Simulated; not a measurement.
# Sn2Al2Sr3, HSE06: a self-consistent calculation at fixed positions

Program: an electronic-structure code (development build), plane waves with its own PAW datasets. The cell is strained, with displaced atoms. It was generated, and needn't be a real material.

## Input

Lengths are in Å, energies in eV and positions fractional. Keys for the starting density, mixing and convergence are left out.

```yaml
crystal:
  lattice:
    - [0.005425, -0.00432, 5.011404]
    - [4.517735, 0.033678, 0.0049]
    - [2.330808, 10.004017, -2.511901]
  atoms:
    - { symbol: Sn, position: [0.323957, 0.66752, 0.69057] }
    - { symbol: Sn, position: [0.652395, 0.342546, 0.271199] }
    - { symbol: Al, position: [0.428289, 0.082947, 0.867188] }
    - { symbol: Al, position: [0.574775, 0.891366, 0.146276] }
    - { symbol: Sr, position: [0.011999, 0.493615, 0.012752] }
    - { symbol: Sr, position: [0.191232, 0.778343, 0.383659] }
    - { symbol: Sr, position: [0.793559, 0.17762, 0.615272] }
kpoints:
  mp_grid: { grid: [3, 3, 1], shift: [0, 0, 0] }
magnetization:
  spin_polarized: false
scf:
  occupations: { method: fermi_dirac }
hamiltonian:
  pseudopotentials: { kind: paw }
  xc: hse06
basis:
  ecutwfc: 420
```

## Result

The hybrid ran on the mesh above. Its free energy and density were then corrected to a 4×4×2 mesh, by adding the change that a PBE run showed between the two meshes.

- Free energy: -23776.0332 eV per cell, -3396.5762 eV per atom (its zero depends on the PAW datasets)
- Valence electrons: 64
- k-points at the start of the run: 5
- Spin: not polarised

Electrons near each atom are the smooth valence density's integral over a sphere (radii in Å: Sn 1.40, Al 1.40, Sr 1.40). The spheres may overlap, only waves up to 11 Å⁻¹ are summed, and the values aren't ionic charges.

| Atom | Electrons |
|---|---|
| Sn 1 | 12.34 |
| Sn 2 | 12.43 |
| Al 3 | 1.85 |
| Al 4 | 2.06 |
| Sr 5 | 7.96 |
| Sr 6 | 8.03 |
| Sr 7 | 8.00 |

Long-wave Fourier components of the smooth valence density, as its integral over the cell times exp(-iG·r), in electrons:

| h k l | d, Å | Re | Im |
|---|---|---|---|
| 0 0 1 | 9.984 | -7.74 | -1.68 |
| 0 0 2 | 4.992 | -11.2 | -5.84 |
| 1 0 -1 | 4.863 | -6.12 | 0.91 |
| 1 0 0 | 4.859 | -2.92 | -1.15 |
| 0 1 1 | 4.420 | -13.4 | -0.21 |
| 0 1 0 | 4.392 | -11.2 | 0.87 |
| 1 0 -2 | 4.007 | 11.7 | -2.88 |
| 1 0 1 | 4.000 | 14.0 | 2.27 |
| 0 1 2 | 3.764 | 1.58 | 2.71 |
| 0 1 -1 | 3.712 | 3.19 | -4.79 |
| 1 1 0 | 3.359 | 21.6 | 2.74 |
| 1 -1 -1 | 3.352 | 21.2 | -0.96 |
| 0 0 3 | 3.328 | 21.4 | 3.36 |
| 1 1 1 | 3.193 | -17.5 | -1.61 |

This state isn't known to be the ground state.
